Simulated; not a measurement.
# C2Sb2, a composed functional: a self-consistent calculation at fixed positions

Program: an electronic-structure code (development build), plane waves with its own PAW datasets. The cell is a known structure type with other elements put in, at an estimated volume. It was generated, and needn't be a real material.

## Input

Lengths are in Å, energies in eV and positions fractional. Keys for the starting density, mixing and convergence are left out.

```yaml
crystal:
  lattice:
    - [1.960697, 3.396024, 0.0]
    - [-1.960697, 3.396024, 0.0]
    - [0.0, 0.0, 5.192887]
  atoms:
    - { symbol: C, position: [0.0, 0.0, 0.0] }
    - { symbol: C, position: [0.0, 0.0, 0.5] }
    - { symbol: Sb, position: [0.33333, 0.33334, 0.25] }
    - { symbol: Sb, position: [0.66666, 0.66667, 0.75] }
kpoints:
  mp_grid: { grid: [5, 5, 4], shift: [0.0, 0.0, 0.0] }
magnetization:
  spin_polarized: false
scf:
  occupations: { method: fermi_dirac, width: 0.0493 }
  lower_state_search: "off"
hamiltonian:
  pseudopotentials: { kind: paw }
  xc: { exchange: { slater: 0.57, rpbe: 0.43 }, correlation: lyp }
basis:
  ecutwfc: 420
```

## Result

- Free energy: -13213.0377 eV per cell, -3303.2594 eV per atom (its zero depends on the PAW datasets)
- Energy extrapolated to zero smearing: -13213.0324 eV per cell
- Valence electrons: 38
- k-points at the start of the run: 15
- Spin: not polarised

Electrons near each atom are the smooth valence density's integral over a sphere (radii in Å: C 1.06, Sb 1.40). The spheres may overlap, only waves up to 11 Å⁻¹ are summed, and the values aren't ionic charges.

| Atom | Electrons |
|---|---|
| C 1 | 3.33 |
| C 2 | 3.33 |
| Sb 3 | 12.93 |
| Sb 4 | 12.93 |

Long-wave Fourier components of the smooth valence density, as its integral over the cell times exp(-iG·r), in electrons:

| h k l | d, Å | Re | Im |
|---|---|---|---|
| 1 1 0 | 3.396 | -4.44 | 0.00 |
| 0 1 0 | 3.396 | -4.44 | 0.00 |
| 1 0 0 | 3.396 | -4.44 | 0.00 |
| 0 1 1 | 2.842 | -14.6 | 0.00 |
| 0 1 -1 | 2.842 | 14.6 | 0.00 |
| 1 1 1 | 2.842 | 14.6 | 0.00 |
| 1 1 -1 | 2.842 | -14.6 | 0.00 |
| 1 0 1 | 2.842 | -14.6 | 0.00 |
| 1 0 -1 | 2.842 | 14.6 | 0.00 |
| 0 0 2 | 2.596 | -11.6 | 0.00 |
| 0 1 2 | 2.063 | 8.46 | 0.00 |
| 0 1 -2 | 2.063 | 8.46 | 0.00 |
| 1 0 2 | 2.063 | 8.46 | 0.00 |
| 1 0 -2 | 2.063 | 8.46 | 0.00 |

This state isn't known to be the ground state.
